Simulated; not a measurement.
# H4Mg2, r2SCAN: a self-consistent calculation at fixed positions

Program: an electronic-structure code (development build), plane waves with its own PAW datasets. The cell is strained, with displaced atoms. It was generated, and needn't be a real material.

## Input

Lengths are in Å, energies in eV and positions fractional. Keys for the starting density, mixing and convergence are left out.

```yaml
crystal:
  lattice:
    - [4.429542, -0.044396, -0.010172]
    - [-0.044396, 4.448724, -0.009238]
    - [-0.006802, -0.006178, 2.959287]
  atoms:
    - { symbol: H, position: [0.315814, 0.324794, 0.993054] }
    - { symbol: H, position: [0.20103, 0.827361, 0.50519] }
    - { symbol: H, position: [0.693934, 0.685538, 0.027463] }
    - { symbol: H, position: [0.809363, 0.199261, 0.463674] }
    - { symbol: Mg, position: [0.988636, 0.002611, 0.006303] }
    - { symbol: Mg, position: [0.495863, 0.485996, 0.555251] }
kpoints:
  mp_grid: { grid: [4, 4, 6], shift: [0.5, 0.0, 0.0] }
magnetization:
  spin_polarized: false
scf:
  occupations: { method: fermi_dirac }
  lower_state_search: "off"
hamiltonian:
  pseudopotentials: { kind: paw }
  xc: r2scan
basis:
  ecutwfc: 500
```

## Result

- Free energy: -3917.9409 eV per cell, -652.9901 eV per atom (its zero depends on the PAW datasets)
- Energy extrapolated to zero smearing: -3917.9409 eV per cell
- Valence electrons: 24
- k-points at the start of the run: 48
- Spin: not polarised

Electrons near each atom are the smooth valence density's integral over a sphere (radii in Å: H 0.66, Mg 1.40). The spheres may overlap, only waves up to 11 Å⁻¹ are summed, and the values aren't ionic charges.

| Atom | Electrons |
|---|---|
| H 1 | 0.74 |
| H 2 | 0.71 |
| H 3 | 0.72 |
| H 4 | 0.73 |
| Mg 5 | 9.11 |
| Mg 6 | 9.17 |

Long-wave Fourier components of the smooth valence density, as its integral over the cell times exp(-iG·r), in electrons:

| h k l | d, Å | Re | Im |
|---|---|---|---|
| 0 1 0 | 4.448 | -0.03 | -0.87 |
| 1 0 0 | 4.429 | -0.09 | 0.37 |
| 1 -1 0 | 3.170 | 14.9 | 0.12 |
| 1 1 0 | 3.107 | 14.8 | 1.11 |
| 0 0 1 | 2.959 | 0.44 | 1.86 |
| 0 1 -1 | 2.469 | 11.2 | 2.94 |
| 1 0 -1 | 2.466 | 11.1 | 3.12 |
| 0 1 1 | 2.459 | 11.5 | -1.99 |
| 1 0 1 | 2.455 | 11.9 | -1.85 |
| 0 2 0 | 2.224 | 10.6 | 1.08 |
| 2 0 0 | 2.214 | 10.4 | 1.32 |
| 1 -1 -1 | 2.164 | 2.17 | -0.91 |
| 1 -1 1 | 2.163 | 2.66 | 2.79 |
| 1 1 -1 | 2.150 | -1.28 | -1.86 |

This state isn't known to be the ground state.
